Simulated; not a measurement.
# Mn3IrN, HSE06: a self-consistent calculation at fixed positions

Program: an electronic-structure code (development build), plane waves with its own PAW datasets. The cell is a crystal's, with a point defect. It was generated, and needn't be a real material.

## Input

Lengths are in Å, energies in eV and positions fractional. Keys for the starting density, mixing and convergence are left out.

```yaml
crystal:
  lattice:
    - [3.992943, -0.031978, -0.00754]
    - [-0.031978, 3.9383, -0.029941]
    - [-0.00754, -0.029941, 3.971368]
  atoms:
    - { symbol: Mn, position: [0.991924, 0.991699, 0.969982], spin: 4.5 }
    - { symbol: Mn, position: [0.992539, 0.493641, 0.4885], spin: 4.5 }
    - { symbol: Mn, position: [0.526298, 0.996657, 0.500289], spin: 4.5 }
    - { symbol: Ir, position: [0.475087, 0.484335, 0.977694], spin: 1.0 }
    - { symbol: "N", position: [0.502072, 0.510315, 0.514076] }
kpoints:
  mp_grid: { grid: [3, 3, 3], shift: [0, 0, 0] }
magnetization:
  spin_polarized: true
scf:
  occupations: { method: fermi_dirac, width: 0.1137 }
hamiltonian:
  pseudopotentials: { kind: paw }
  xc: hse06
basis:
  ecutwfc: 420
```

## Result

The hybrid ran on the mesh above. Its free energy and density were then corrected to a 5×5×5 mesh, by adding the change that a PBE run showed between the two meshes.

- Free energy: -24015.1367 eV per cell, -4803.0273 eV per atom (its zero depends on the PAW datasets)
- Valence electrons: 67
- k-points at the start of the run: 14
- Spin: collinear
- Total spin moment of the cell: about 3.6 μB

Electrons near each atom are the smooth valence density's integral over a sphere (radii in Å: Mn 1.40, Ir 1.40, N 1.02). The spheres may overlap, only waves up to 11 Å⁻¹ are summed, and the values aren't ionic charges. The spin moments are the program's own, from other spheres that don't overlap.

| Atom | Electrons | Spin moment, μB |
|---|---|---|
| Mn 1 | 14.23 | 4.13 |
| Mn 2 | 14.77 | 3.30 |
| Mn 3 | 14.81 | -3.39 |
| Ir 4 | 16.51 | -0.06 |
| N 5 | 5.34 | 0.02 |

Long-wave Fourier components of the smooth valence density, as its integral over the cell times exp(-iG·r), in electrons:

| h k l | d, Å | Re | Im |
|---|---|---|---|
| 1 0 0 | 3.993 | -4.10 | 1.25 |
| 0 0 1 | 3.971 | -3.68 | 3.50 |
| 0 1 0 | 3.938 | -4.39 | -0.58 |
| 1 -1 0 | 2.826 | 2.61 | 2.48 |
| 1 0 -1 | 2.821 | 3.49 | -2.67 |
| 0 1 -1 | 2.817 | 3.64 | -1.46 |
| 1 0 1 | 2.810 | 3.77 | -3.59 |
| 1 1 0 | 2.781 | 2.12 | 3.64 |
| 0 1 1 | 2.775 | 3.63 | 0.56 |
| 1 -1 1 | 2.312 | 29.8 | 2.19 |
| 1 -1 -1 | 2.294 | 29.7 | -4.69 |
| 1 1 -1 | 2.293 | 29.9 | -1.02 |
| 1 1 1 | 2.264 | 28.6 | 5.66 |
| 2 0 0 | 1.996 | 29.5 | 0.69 |

This state isn't known to be the ground state.
